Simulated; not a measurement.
# Au4In2Yb2, PBE +U: a self-consistent calculation at fixed positions

Program: an electronic-structure code (development build), plane waves with its own PAW datasets. The cell is strained, with displaced atoms. It was generated, and needn't be a real material.

## Input

Lengths are in Å, energies in eV and positions fractional. Keys for the starting density, mixing and convergence are left out.

```yaml
crystal:
  lattice:
    - [-3.193855, 6.800556, 3.522537]
    - [3.58662, 0.164738, 3.585827]
    - [3.608676, 3.536348, 0.142681]
  atoms:
    - { symbol: Au, position: [0.136795, 0.369213, 0.241134] }
    - { symbol: Au, position: [0.624785, 0.87887, 0.236127] }
    - { symbol: Au, position: [0.376663, 0.114832, 0.744121] }
    - { symbol: Au, position: [0.868486, 0.602268, 0.77086] }
    - { symbol: In, position: [0.994288, 0.002923, 0.00394] }
    - { symbol: In, position: [0.505915, 0.451054, 0.019669] }
    - { symbol: Yb, position: [0.243643, 0.732902, 0.538624] }
    - { symbol: Yb, position: [0.753697, 0.250231, 0.481235] }
kpoints:
  mp_grid: { grid: [3, 4, 5], shift: [0.5, 0.5, 0.5] }
magnetization:
  spin_polarized: true
scf:
  occupations: { method: gaussian, width: 0.2546 }
hamiltonian:
  pseudopotentials: { kind: paw }
  xc: pbe
  hubbard:
    projectors: all-electron-ortho-atomic
    sites: [{ species: Yb, l: f, u_eff: 5.02 }]
basis:
  ecutwfc: 420
```

## Result

- Free energy: -91386.7140 eV per cell, -11423.3393 eV per atom (its zero depends on the PAW datasets)
- Energy extrapolated to zero smearing: -91386.6523 eV per cell
- Valence electrons: 150
- k-points at the start of the run: 30
- Spin: collinear, with every site's spin moment under 0.01 μB

Electrons near each atom are the smooth valence density's integral over a sphere (radii in Å: Au 1.40, In 1.40, Yb 1.40). The spheres may overlap, only waves up to 11 Å⁻¹ are summed, and the values aren't ionic charges.

| Atom | Electrons |
|---|---|
| Au 1 | 17.88 |
| Au 2 | 17.89 |
| Au 3 | 17.86 |
| Au 4 | 17.90 |
| In 5 | 11.45 |
| In 6 | 11.49 |
| Yb 7 | 22.22 |
| Yb 8 | 22.22 |

Long-wave Fourier components of the smooth valence density, as its integral over the cell times exp(-iG·r), in electrons:

| h k l | d, Å | Re | Im |
|---|---|---|---|
| 1 0 0 | 7.804 | -0.21 | 0.59 |
| 0 1 1 | 4.349 | -6.07 | -1.60 |
| 1 1 1 | 4.206 | -18.7 | 1.42 |
| 0 1 0 | 4.202 | -1.76 | -4.72 |
| 1 0 1 | 4.160 | 5.96 | 3.55 |
| 0 0 1 | 3.985 | -15.4 | 0.91 |
| 1 -1 0 | 3.946 | -21.2 | -0.91 |
| 2 0 0 | 3.902 | -22.2 | -0.55 |
| 1 1 0 | 3.494 | -0.27 | 2.30 |
| 1 -1 -1 | 3.491 | -0.37 | 3.53 |
| 2 0 1 | 3.421 | -0.19 | -2.41 |
| 2 1 1 | 3.278 | 3.42 | -1.58 |
| 1 0 -1 | 3.147 | -4.99 | 0.90 |
| 2 -1 0 | 3.092 | 2.10 | 1.84 |

This state isn't known to be the ground state.
